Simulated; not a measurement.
# Th4Se8, a composed functional: a self-consistent calculation at fixed positions

Program: an electronic-structure code (development build), plane waves with its own PAW datasets. The cell matches entry 9009201 of the Crystallography Open Database, at 0.974 times its volume per atom.

## Input

Lengths are in Å, energies in eV and positions fractional. Keys for the starting density, mixing and convergence are left out.

```yaml
crystal:
  lattice:
    - [8.984206, 0.0, 0.0]
    - [0.0, 7.543006, 0.0]
    - [0.0, 0.0, 4.381089]
  atoms:
    - { symbol: Th, position: [0.125, 0.25, 0.25] }
    - { symbol: Th, position: [0.875, 0.75, 0.75] }
    - { symbol: Th, position: [0.625, 0.25, 0.75] }
    - { symbol: Th, position: [0.375, 0.75, 0.25] }
    - { symbol: Se, position: [0.07, 0.88, 0.25] }
    - { symbol: Se, position: [0.93, 0.12, 0.75] }
    - { symbol: Se, position: [0.57, 0.62, 0.75] }
    - { symbol: Se, position: [0.43, 0.38, 0.25] }
    - { symbol: Se, position: [0.82, 0.47, 0.25] }
    - { symbol: Se, position: [0.18, 0.53, 0.75] }
    - { symbol: Se, position: [0.32, 0.03, 0.75] }
    - { symbol: Se, position: [0.68, 0.97, 0.25] }
kpoints:
  mp_grid: { grid: [2, 3, 4], shift: [0.5, 0.5, 0.0] }
magnetization:
  spin_polarized: false
scf:
  occupations: { method: fermi_dirac }
  lower_state_search: "off"
hamiltonian:
  pseudopotentials: { kind: paw }
  xc: { exchange: { rpw86: 0.79, slater: 0.21 }, correlation: pbe }
basis:
  ecutwfc: 420
```

## Result

- Free energy: -96623.6507 eV per cell, -8051.9709 eV per atom (its zero depends on the PAW datasets)
- Energy extrapolated to zero smearing: -96623.6475 eV per cell
- Valence electrons: 176
- k-points at the start of the run: 6
- Spin: not polarised

Electrons near each atom are the smooth valence density's integral over a sphere (radii in Å: Th 1.40, Se 1.40). The spheres may overlap, only waves up to 11 Å⁻¹ are summed, and the values aren't ionic charges.

| Atom | Electrons |
|---|---|
| Th 1 | 8.51 |
| Th 2 | 8.51 |
| Th 3 | 8.51 |
| Th 4 | 8.51 |
| Se 5 | 15.30 |
| Se 6 | 15.30 |
| Se 7 | 15.30 |
| Se 8 | 15.30 |
| Se 9 | 15.10 |
| Se 10 | 15.10 |
| Se 11 | 15.10 |
| Se 12 | 15.10 |

Long-wave Fourier components of the smooth valence density, as its integral over the cell times exp(-iG·r), in electrons:

| h k l | d, Å | Re | Im |
|---|---|---|---|
| 1 1 0 | 5.777 | 13.8 | 0.00 |
| 1 -1 0 | 5.777 | 13.8 | 0.00 |
| 2 0 0 | 4.492 | 0.15 | 0.00 |
| 1 0 1 | 3.938 | 7.61 | 0.00 |
| 1 0 -1 | 3.938 | -7.61 | 0.00 |
| 2 1 0 | 3.860 | 10.9 | 0.00 |
| 2 -1 0 | 3.860 | -10.9 | 0.00 |
| 0 2 0 | 3.772 | 27.0 | 0.00 |
| 1 1 1 | 3.491 | 11.8 | 0.00 |
| 1 1 -1 | 3.491 | -11.8 | 0.00 |
| 1 -1 1 | 3.491 | -11.8 | 0.00 |
| 1 -1 -1 | 3.491 | 11.8 | 0.00 |
| 1 2 0 | 3.478 | 4.49 | 0.00 |
| 1 -2 0 | 3.478 | -4.49 | 0.00 |

This state isn't known to be the ground state.
